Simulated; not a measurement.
# O6V2Cu2, r2SCAN +U: a self-consistent calculation at fixed positions

Program: an electronic-structure code (development build), plane waves with its own PAW datasets. The cell matches entry 1526340 of the Crystallography Open Database, at 0.999 times its volume per atom.

## Input

Lengths are in Å, energies in eV and positions fractional. Keys for the starting density, mixing and convergence are left out.

```yaml
crystal:
  lattice:
    - [7.33571588, 4.85066033, 0.0]
    - [-0.03210676, 5.99687781, 4.12820816]
    - [2.55728577, 1.14621748, 4.12820816]
  atoms:
    - { symbol: O, position: [0.30385, 0.92095, 0.05075] }
    - { symbol: O, position: [0.80385, 0.42095, 0.55075] }
    - { symbol: V, position: [0.14675, 0.79005, 0.06195] }
    - { symbol: V, position: [0.64675, 0.29005, 0.56195] }
    - { symbol: O, position: [0.106, 0.6576, 0.9052] }
    - { symbol: O, position: [0.606, 0.1576, 0.4052] }
    - { symbol: O, position: [0.417, 0.3509, 0.8564] }
    - { symbol: O, position: [0.917, 0.8509, 0.3564] }
    - { symbol: Cu, position: [0.1446, 0.2844, 0.0768] }
    - { symbol: Cu, position: [0.6446, 0.7844, 0.5768] }
kpoints:
  mp_grid: { grid: [3, 4, 5], shift: [0.0, 0.0, 0.0] }
magnetization:
  spin_polarized: true
scf:
  occupations: { method: tetrahedron }
hamiltonian:
  pseudopotentials: { kind: paw }
  xc: r2scan
  hubbard:
    projectors: all-electron-ortho-atomic
    sites: [{ species: V, l: d, u_eff: 6.46 }]
basis:
  ecutwfc: 500
```

## Result

- Free energy: -22487.9890 eV per cell, -2248.7989 eV per atom (its zero depends on the PAW datasets)
- Valence electrons: 100
- k-points at the start of the run: 31
- Spin: collinear
- Total spin moment of the cell: about 0.0 μB

Electrons near each atom are the smooth valence density's integral over a sphere (radii in Å: O 0.95, V 1.40, Cu 1.40). The spheres may overlap, only waves up to 11 Å⁻¹ are summed, and the values aren't ionic charges. The spin moments are the program's own, from other spheres that don't overlap.

| Atom | Electrons | Spin moment, μB |
|---|---|---|
| O 1 | 5.42 | -0.70 |
| O 2 | 5.42 | -0.70 |
| V 3 | 12.74 | 1.40 |
| V 4 | 12.74 | 1.40 |
| O 5 | 5.57 | -0.49 |
| O 6 | 5.57 | -0.49 |
| O 7 | 5.59 | -0.46 |
| O 8 | 5.59 | -0.46 |
| Cu 9 | 17.88 | -0.40 |
| Cu 10 | 17.88 | -0.40 |

Long-wave Fourier components of the smooth valence density, as the integral over the cell of the density times exp(-iG·r), in electrons:

| h k l | d, Å | Re | Im |
|---|---|---|---|
| 1 1 0 | 4.674 | -7.34 | 4.80 |
| 0 1 1 | 4.128 | -5.62 | -13.4 |
| 1 -1 0 | 4.088 | 0.48 | -5.15 |
| 2 1 1 | 4.088 | -4.31 | 23.6 |
| 1 0 1 | 3.745 | 12.8 | -67.4 |
| 2 0 0 | 3.625 | -12.6 | -42.4 |
| 1 2 1 | 3.610 | 20.7 | 30.8 |
| 1 0 -1 | 2.751 | 33.4 | -32.7 |
| 0 2 0 | 2.721 | -39.8 | 26.3 |
| 3 2 1 | 2.673 | 34.9 | -3.13 |
| 2 2 2 | 2.493 | 29.5 | -13.6 |
| 3 0 1 | 2.480 | -26.2 | -8.65 |
| 1 -2 -1 | 2.457 | -36.3 | 7.26 |
| 0 1 -1 | 2.395 | 2.86 | 1.26 |

This state isn't known to be the ground state.
